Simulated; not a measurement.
# Pr2Au4, a composed functional: a self-consistent calculation at fixed positions

Program: an electronic-structure code (development build), plane waves with its own PAW datasets. The cell is a known structure type with other elements put in, then strained and with its atoms displaced. It was generated, and needn't be a real material.

## Input

Lengths are in Å, energies in eV and positions fractional. Keys for the starting density, mixing and convergence are left out.

```yaml
crystal:
  lattice:
    - [-0.116622, 3.863959, 4.023101]
    - [3.820542, -0.074229, 3.980708]
    - [3.855439, 3.856463, -0.109126]
  atoms:
    - { symbol: Pr, position: [0.992122, 0.982198, 0.018659] }
    - { symbol: Pr, position: [0.253951, 0.2501, 0.243334] }
    - { symbol: Au, position: [0.611143, 0.618518, 0.638245] }
    - { symbol: Au, position: [0.122373, 0.633045, 0.633307] }
    - { symbol: Au, position: [0.629928, 0.63447, 0.111065] }
    - { symbol: Au, position: [0.615145, 0.130242, 0.620807] }
kpoints:
  mp_grid: { grid: [4, 4, 4], shift: [0.0, 0.0, 0.0] }
magnetization:
  spin_polarized: false
scf:
  occupations: { method: tetrahedron }
  lower_state_search: "off"
hamiltonian:
  pseudopotentials: { kind: paw }
  xc: { exchange: { pbe: 0.62, rpbe: 0.38 }, correlation: lda }
basis:
  ecutwfc: 420
```

## Result

- Free energy: -67001.8557 eV per cell, -11166.9760 eV per atom (its zero depends on the PAW datasets)
- Valence electrons: 102
- k-points at the start of the run: 36
- Spin: not polarised

Electrons near each atom are the smooth valence density's integral over a sphere (radii in Å: Pr 1.40, Au 1.40). The spheres may overlap, only waves up to 11 Å⁻¹ are summed, and the values aren't ionic charges.

| Atom | Electrons |
|---|---|
| Pr 1 | 10.53 |
| Pr 2 | 10.53 |
| Au 3 | 18.06 |
| Au 4 | 18.04 |
| Au 5 | 18.04 |
| Au 6 | 18.03 |

Long-wave Fourier components of the smooth valence density, as its integral over the cell times exp(-iG·r), in electrons:

| h k l | d, Å | Re | Im |
|---|---|---|---|
| 1 0 0 | 4.622 | -14.2 | 12.2 |
| 0 0 1 | 4.607 | -10.5 | 14.0 |
| 0 1 0 | 4.558 | -12.6 | 14.3 |
| 1 1 1 | 4.444 | -13.8 | -11.6 |
| 1 1 0 | 4.054 | 0.51 | 1.67 |
| 1 0 1 | 3.896 | 1.00 | -0.65 |
| 0 1 1 | 3.893 | -2.36 | -0.28 |
| 1 0 -1 | 2.864 | 10.3 | 3.38 |
| 0 1 -1 | 2.834 | 10.2 | 4.65 |
| 2 1 1 | 2.785 | 9.99 | 0.67 |
| 1 -1 0 | 2.784 | 10.0 | -1.41 |
| 1 2 1 | 2.756 | 9.66 | -2.49 |
| 1 1 2 | 2.725 | 9.54 | -1.14 |
| 1 1 -1 | 2.460 | 14.7 | -19.0 |

This state isn't known to be the ground state.
